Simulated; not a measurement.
# SnAuTa, r2SCAN: a self-consistent calculation at fixed positions

Program: an electronic-structure code (development build), plane waves with its own PAW datasets. The cell is a known structure type with other elements put in, then strained and with its atoms displaced. It was generated, and needn't be a real material.

## Input

Lengths are in Å, energies in eV and positions fractional. Keys for the starting density, mixing and convergence are left out.

```yaml
crystal:
  lattice:
    - [-0.001644, 3.133279, 3.137983]
    - [3.142849, -0.001634, 3.137973]
    - [3.143247, 3.133667, -0.002032]
  atoms:
    - { symbol: Sn, position: [0.041498, 0.965825, 0.007741] }
    - { symbol: Au, position: [0.732148, 0.777722, 0.750427] }
    - { symbol: Ta, position: [0.544926, 0.461758, 0.48173] }
kpoints:
  mp_grid: { grid: [5, 5, 5], shift: [0.0, 0.5, 0.0] }
magnetization:
  spin_polarized: false
scf:
  occupations: { method: fermi_dirac, width: 0.0717 }
  lower_state_search: "off"
hamiltonian:
  pseudopotentials: { kind: paw }
  xc: r2scan
basis:
  ecutwfc: 500
```

## Result

- Free energy: -29144.3862 eV per cell, -9714.7954 eV per atom (its zero depends on the PAW datasets)
- Energy extrapolated to zero smearing: -29144.3510 eV per cell
- Valence electrons: 46
- k-points at the start of the run: 63
- Spin: not polarised

Electrons near each atom are the smooth valence density's integral over a sphere (radii in Å: Sn 1.40, Au 1.40, Ta 1.40). The spheres may overlap, only waves up to 11 Å⁻¹ are summed, and the values aren't ionic charges.

| Atom | Electrons |
|---|---|
| Sn 1 | 12.48 |
| Au 2 | 18.38 |
| Ta 3 | 11.15 |

Long-wave Fourier components of the smooth valence density, as its integral over the cell times exp(-iG·r), in electrons:

| h k l | d, Å | Re | Im |
|---|---|---|---|
| 0 0 1 | 3.626 | 1.59 | 12.1 |
| 1 0 0 | 3.625 | -0.01 | 13.2 |
| 0 1 0 | 3.625 | 3.85 | 13.3 |
| 1 1 1 | 3.623 | 0.62 | -14.9 |
| 0 1 1 | 3.144 | 2.79 | 5.99 |
| 1 1 0 | 3.139 | 3.16 | 0.08 |
| 1 0 1 | 3.134 | 2.71 | -5.06 |
| 1 0 -1 | 2.222 | 17.9 | -1.92 |
| 1 2 1 | 2.221 | 17.9 | 0.05 |
| 1 -1 0 | 2.220 | 16.8 | -2.46 |
| 1 1 2 | 2.219 | 18.2 | -0.63 |
| 0 1 -1 | 2.219 | 18.0 | 0.65 |
| 2 1 1 | 2.217 | 17.9 | -2.55 |
| 1 -1 -1 | 1.895 | 3.78 | -6.16 |

This state isn't known to be the ground state.
